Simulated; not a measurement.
# Ba2CuAgO2, r2SCAN0: a self-consistent calculation at fixed positions

Program: an electronic-structure code (development build), plane waves with its own PAW datasets. The cell is a known structure type with other elements put in, then strained and with its atoms displaced. It was generated, and needn't be a real material.

## Input

Lengths are in Å, energies in eV and positions fractional. Keys for the starting density, mixing and convergence are left out.

```yaml
crystal:
  lattice:
    - [2.032852, 3.537054, 0.013513]
    - [-2.036437, 3.539123, -0.012961]
    - [0.060325, -2.358014, 9.113057]
  atoms:
    - { symbol: Ba, position: [0.242295, 0.251442, 0.764347] }
    - { symbol: Ba, position: [0.743215, 0.76149, 0.235703] }
    - { symbol: Cu, position: [0.479704, 0.511664, 0.506411], spin: 1.0 }
    - { symbol: Ag, position: [0.993837, 0.005294, 0.995067] }
    - { symbol: O, position: [0.441576, 0.438235, 0.300627] }
    - { symbol: O, position: [0.548067, 0.567916, 0.688429] }
kpoints:
  mp_grid: { grid: [3, 3, 1], shift: [0, 0, 0] }
magnetization:
  spin_polarized: true
scf:
  occupations: { method: fermi_dirac }
hamiltonian:
  pseudopotentials: { kind: paw }
  xc: r2scan0
basis:
  ecutwfc: 500
```

## Result

The hybrid ran on the mesh above. Its free energy and density were then corrected to a 5×5×2 mesh, by adding the change that an r2SCAN run showed between the two meshes.

- Free energy: -27300.9252 eV per cell, -4550.1542 eV per atom (its zero depends on the PAW datasets)
- Valence electrons: 70
- k-points at the start of the run: 5
- Spin: collinear, with every site's spin moment under 0.01 μB

Electrons near each atom are the smooth valence density's integral over a sphere (radii in Å: Ba 1.40, Cu 1.40, Ag 1.40, O 0.95). The spheres may overlap, only waves up to 11 Å⁻¹ are summed, and the values aren't ionic charges.

| Atom | Electrons |
|---|---|
| Ba 1 | 7.50 |
| Ba 2 | 7.50 |
| Cu 3 | 19.53 |
| Ag 4 | 18.17 |
| O 5 | 5.76 |
| O 6 | 5.87 |

Long-wave Fourier components of the smooth valence density, as its integral over the cell times exp(-iG·r), in electrons:

| h k l | d, Å | Re | Im |
|---|---|---|---|
| 0 0 1 | 9.113 | -2.72 | 1.14 |
| 0 0 2 | 4.556 | 12.2 | -0.92 |
| 1 1 -1 | 3.509 | -11.5 | -1.64 |
| 1 0 0 | 3.502 | -10.8 | -1.73 |
| 0 1 0 | 3.495 | -10.4 | 0.84 |
| 0 1 -1 | 3.426 | 27.5 | -1.43 |
| 1 1 0 | 3.425 | 27.9 | 0.98 |
| 1 0 -1 | 3.405 | 26.7 | 2.27 |
| 1 0 1 | 3.148 | 35.6 | 2.58 |
| 1 1 -2 | 3.142 | 34.0 | 1.34 |
| 0 1 1 | 3.121 | 34.7 | -2.00 |
| 0 0 3 | 3.038 | 4.36 | 3.84 |
| 0 1 -2 | 2.980 | 0.71 | -1.62 |
| 1 1 1 | 2.971 | 1.23 | 0.43 |

This state isn't known to be the ground state.
